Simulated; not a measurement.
# La3Br3Ga, PBE: a self-consistent calculation at fixed positions

Program: an electronic-structure code (development build), plane waves with its own PAW datasets. The cell is strained, with displaced atoms. It was generated, and needn't be a real material.

## Input

Lengths are in Å, energies in eV and positions fractional. Keys for the starting density, mixing and convergence are left out.

```yaml
crystal:
  lattice:
    - [6.054188, -0.079947, 0.059838]
    - [-0.079947, 6.218564, 0.04612]
    - [0.059838, 0.04612, 6.034351]
  atoms:
    - { symbol: La, position: [0.508104, 0.491518, 0.000814] }
    - { symbol: La, position: [0.001804, 0.507595, 0.493961] }
    - { symbol: La, position: [0.493734, 0.99933, 0.510991] }
    - { symbol: Br, position: [0.502196, 0.992507, 0.009415] }
    - { symbol: Br, position: [0.981387, 0.486408, 0.998578] }
    - { symbol: Br, position: [0.995146, 0.99685, 0.516247] }
    - { symbol: Ga, position: [0.50401, 0.496905, 0.486077] }
kpoints:
  mp_grid: { grid: [3, 3, 3], shift: [0.5, 0.0, 0.5] }
magnetization:
  spin_polarized: false
scf:
  occupations: { method: fermi_dirac }
  lower_state_search: "off"
hamiltonian:
  pseudopotentials: { kind: paw }
  xc: pbe
basis:
  ecutwfc: 420
```

## Result

- Free energy: -30892.5490 eV per cell, -4413.2213 eV per atom (its zero depends on the PAW datasets)
- Energy extrapolated to zero smearing: -30892.5063 eV per cell
- Valence electrons: 67
- k-points at the start of the run: 14
- Spin: not polarised

Electrons near each atom are the smooth valence density's integral over a sphere (radii in Å: La 1.40, Br 1.40, Ga 1.40). The spheres may overlap, only waves up to 11 Å⁻¹ are summed, and the values aren't ionic charges.

| Atom | Electrons |
|---|---|
| La 1 | 8.23 |
| La 2 | 8.21 |
| La 3 | 8.22 |
| Br 4 | 6.15 |
| Br 5 | 6.17 |
| Br 6 | 6.15 |
| Ga 7 | 12.13 |

Long-wave Fourier components of the smooth valence density, as its integral over the cell times exp(-iG·r), in electrons:

| h k l | d, Å | Re | Im |
|---|---|---|---|
| 0 1 0 | 6.216 | -14.6 | -0.35 |
| 1 0 0 | 6.052 | -14.6 | 1.22 |
| 0 0 1 | 6.033 | -14.5 | -0.54 |
| 1 -1 0 | 4.394 | -0.14 | -1.47 |
| 0 1 1 | 4.363 | -0.08 | 1.10 |
| 1 0 1 | 4.316 | -0.02 | 1.93 |
| 0 1 -1 | 4.296 | 0.04 | -2.55 |
| 1 1 0 | 4.280 | 0.18 | -0.80 |
| 1 0 -1 | 4.230 | 0.07 | -0.23 |
| 1 -1 1 | 3.558 | -5.70 | -0.16 |
| 1 -1 -1 | 3.546 | -5.65 | 0.83 |
| 1 1 1 | 3.533 | -5.58 | -1.57 |
| 1 1 -1 | 3.451 | -5.58 | -0.55 |
| 0 2 0 | 3.108 | 31.0 | 1.38 |

This state isn't known to be the ground state.
